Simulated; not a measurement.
# Tb4Se3N2, PBE: a self-consistent calculation at fixed positions

Program: an electronic-structure code (development build), plane waves with its own PAW datasets. The cell matches entry 1534608 of the Crystallography Open Database, at 1.028 times its volume per atom.

## Input

Lengths are in Å, energies in eV and positions fractional. Keys for the starting density, mixing and convergence are left out.

```yaml
crystal:
  lattice:
    - [0.0, 3.979591, 0.0]
    - [6.729676, -1.989795, 0.0]
    - [0.033306, 1.989795, -7.952934]
  atoms:
    - { symbol: Tb, position: [0.11416, 0.86915, 0.64083] }
    - { symbol: Tb, position: [0.88584, 0.13085, 0.35917] }
    - { symbol: Se, position: [0.0, 0.0, 0.0] }
    - { symbol: "N", position: [0.2887, 0.9376, 0.3602] }
    - { symbol: "N", position: [0.7113, 0.0624, 0.6398] }
    - { symbol: Se, position: [0.39381, 0.55982, 0.7722] }
    - { symbol: Se, position: [0.60619, 0.44018, 0.2278] }
    - { symbol: Tb, position: [0.29206, 0.73251, 0.14839] }
    - { symbol: Tb, position: [0.70794, 0.26749, 0.85161] }
kpoints:
  mp_grid: { grid: [5, 3, 3], shift: [0.0, 0.0, 0.5] }
magnetization:
  spin_polarized: false
scf:
  occupations: { method: fermi_dirac, width: 0.0684 }
  lower_state_search: "off"
hamiltonian:
  pseudopotentials: { kind: paw }
  xc: pbe
basis:
  ecutwfc: 420
```

## Result

- Free energy: -56943.7524 eV per cell, -6327.0836 eV per atom (its zero depends on the PAW datasets)
- Energy extrapolated to zero smearing: -56942.8236 eV per cell
- Valence electrons: 134
- k-points at the start of the run: 23
- Spin: not polarised

Electrons near each atom are the smooth valence density's integral over a sphere (radii in Å: Tb 1.40, Se 1.40, N 1.02). The spheres may overlap, only waves up to 11 Å⁻¹ are summed, and the values aren't ionic charges.

| Atom | Electrons |
|---|---|
| Tb 1 | 16.91 |
| Tb 2 | 16.91 |
| Se 3 | 15.13 |
| N 4 | 4.80 |
| N 5 | 4.80 |
| Se 6 | 15.07 |
| Se 7 | 15.07 |
| Tb 8 | 16.91 |
| Tb 9 | 16.91 |

Long-wave Fourier components of the smooth valence density, as its integral over the cell times exp(-iG·r), in electrons:

| h k l | d, Å | Re | Im |
|---|---|---|---|
| 0 0 1 | 7.953 | 11.8 | 0.00 |
| 0 1 0 | 6.730 | 15.3 | 0.00 |
| 0 1 1 | 5.148 | -10.8 | 0.00 |
| 0 1 -1 | 5.127 | -10.3 | 0.00 |
| 0 0 2 | 3.977 | -26.9 | 0.00 |
| 1 0 1 | 3.712 | -4.06 | 0.00 |
| 1 -1 0 | 3.712 | -4.06 | 0.00 |
| 1 0 0 | 3.710 | 4.05 | 0.00 |
| 1 -1 1 | 3.710 | 4.05 | 0.00 |
| 0 1 2 | 3.430 | 66.3 | 0.00 |
| 0 1 -2 | 3.417 | -8.07 | 0.00 |
| 0 2 0 | 3.365 | 7.97 | 0.00 |
| 0 2 1 | 3.103 | -6.22 | 0.00 |
| 1 0 2 | 3.099 | -0.15 | 0.00 |

This state isn't known to be the ground state.
